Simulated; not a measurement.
# Te2, a composed functional: a self-consistent calculation at fixed positions

Program: an electronic-structure code (development build), plane waves with its own PAW datasets. The cell is a crystal's, with a point defect. It was generated, and needn't be a real material.

## Input

Lengths are in Å, energies in eV and positions fractional. Keys for the starting density, mixing and convergence are left out.

```yaml
crystal:
  lattice:
    - [-2.594568, 2.836761, 0.005911]
    - [2.626675, 0.040978, 5.391972]
    - [2.646222, 2.884621, 0.012038]
  atoms:
    - { symbol: Te, position: [0.35249, 0.63904, 0.673557] }
    - { symbol: Te, position: [0.636557, 0.339109, 0.350158] }
kpoints:
  mp_grid: { grid: [5, 4, 5], shift: [0.0, 0.5, 0.5] }
magnetization:
  spin_polarized: false
scf:
  occupations: { method: fermi_dirac, width: 0.03 }
  lower_state_search: "off"
hamiltonian:
  pseudopotentials: { kind: paw }
  xc: { exchange: { b88: 0.12, slater: 0.88 }, correlation: lda }
basis:
  ecutwfc: 420
```

## Result

- Free energy: -13709.3895 eV per cell, -6854.6947 eV per atom (its zero depends on the PAW datasets)
- Energy extrapolated to zero smearing: -13709.3861 eV per cell
- Valence electrons: 32
- k-points at the start of the run: 50
- Spin: not polarised

Electrons near each atom are the smooth valence density's integral over a sphere (radii in Å: Te 1.40). The spheres may overlap, only waves up to 11 Å⁻¹ are summed, and the values aren't ionic charges.

| Atom | Electrons |
|---|---|
| Te 1 | 13.93 |
| Te 2 | 13.93 |

Long-wave Fourier components of the smooth valence density, as its integral over the cell times exp(-iG·r), in electrons:

| h k l | d, Å | Re | Im |
|---|---|---|---|
| 0 1 0 | 5.389 | -15.5 | -1.06 |
| 0 1 1 | 3.674 | -8.22 | 0.05 |
| 0 0 1 | 3.660 | -11.4 | 0.85 |
| 1 0 0 | 3.611 | -13.4 | -0.46 |
| 1 -1 0 | 3.606 | -5.58 | 0.19 |
| 1 0 1 | 2.860 | 17.7 | -0.71 |
| 0 2 0 | 2.694 | -5.05 | -0.70 |
| 0 2 1 | 2.650 | 16.1 | 1.02 |
| 0 1 -1 | 2.634 | 16.3 | 2.35 |
| 1 1 0 | 2.623 | 16.3 | 1.68 |
| 1 -1 -1 | 2.620 | 15.9 | 0.64 |
| 1 -2 0 | 2.617 | 15.3 | -1.58 |
| 1 1 1 | 2.533 | -7.68 | -0.22 |
| 1 -1 1 | 2.520 | -10.7 | 1.17 |

This state isn't known to be the ground state.
